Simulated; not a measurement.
# Mo2S4, r2SCAN: a self-consistent calculation at fixed positions

Program: an electronic-structure code (development build), plane waves with its own PAW datasets. The cell matches entry 1531960 of the Crystallography Open Database, at 1.042 times its volume per atom.

## Input

Lengths are in Å, energies in eV and positions fractional. Keys for the starting density, mixing and convergence are left out.

```yaml
crystal:
  lattice:
    - [3.21296317, 0.0, 0.0]
    - [-1.60648158, 2.78250316, 0.0]
    - [0.0, 0.0, 12.49496942]
  atoms:
    - { symbol: Mo, position: [0.3333, 0.6667, 0.25] }
    - { symbol: Mo, position: [0.6666, 0.3333, 0.75] }
    - { symbol: S, position: [0.3333, 0.6667, 0.623] }
    - { symbol: S, position: [0.6666, 0.3333, 0.123] }
    - { symbol: S, position: [0.3333, 0.6667, 0.877] }
    - { symbol: S, position: [0.6667, 0.3334, 0.377] }
kpoints:
  mp_grid: { grid: [6, 6, 2], shift: [0.0, 0.0, 0.0] }
magnetization:
  spin_polarized: false
scf:
  occupations: { method: fermi_dirac }
  lower_state_search: "off"
hamiltonian:
  pseudopotentials: { kind: paw }
  xc: r2scan
basis:
  ecutwfc: 500
```

## Result

- Free energy: -13564.2169 eV per cell, -2260.7028 eV per atom (its zero depends on the PAW datasets)
- Energy extrapolated to zero smearing: -13564.2164 eV per cell
- Valence electrons: 52
- k-points at the start of the run: 40
- Spin: not polarised

Electrons near each atom are the smooth valence density's integral over a sphere (radii in Å: Mo 1.40, S 1.32). The spheres may overlap, only waves up to 11 Å⁻¹ are summed, and the values aren't ionic charges.

| Atom | Electrons |
|---|---|
| Mo 1 | 12.78 |
| Mo 2 | 12.78 |
| S 3 | 5.43 |
| S 4 | 5.43 |
| S 5 | 5.43 |
| S 6 | 5.43 |

Long-wave Fourier components of the smooth valence density, as its integral over the cell times exp(-iG·r), in electrons:

| h k l | d, Å | Re | Im |
|---|---|---|---|
| 0 0 2 | 6.247 | -23.3 | 0.00 |
| 0 0 4 | 3.124 | 4.94 | 0.00 |
| 1 0 0 | 2.783 | -11.6 | 0.00 |
| 1 -1 0 | 2.783 | -11.6 | 0.00 |
| 0 1 0 | 2.783 | -11.6 | 0.00 |
| 1 0 1 | 2.716 | -6.64 | 0.00 |
| 1 0 -1 | 2.716 | 6.64 | 0.00 |
| 1 -1 1 | 2.716 | 6.64 | 0.00 |
| 1 -1 -1 | 2.716 | -6.64 | 0.00 |
| 0 1 1 | 2.716 | 6.64 | 0.00 |
| 0 1 -1 | 2.716 | -6.64 | 0.00 |
| 1 0 2 | 2.542 | 6.19 | 0.00 |
| 1 0 -2 | 2.542 | 6.19 | 0.00 |
| 1 -1 2 | 2.542 | 6.19 | 0.00 |

This state isn't known to be the ground state.
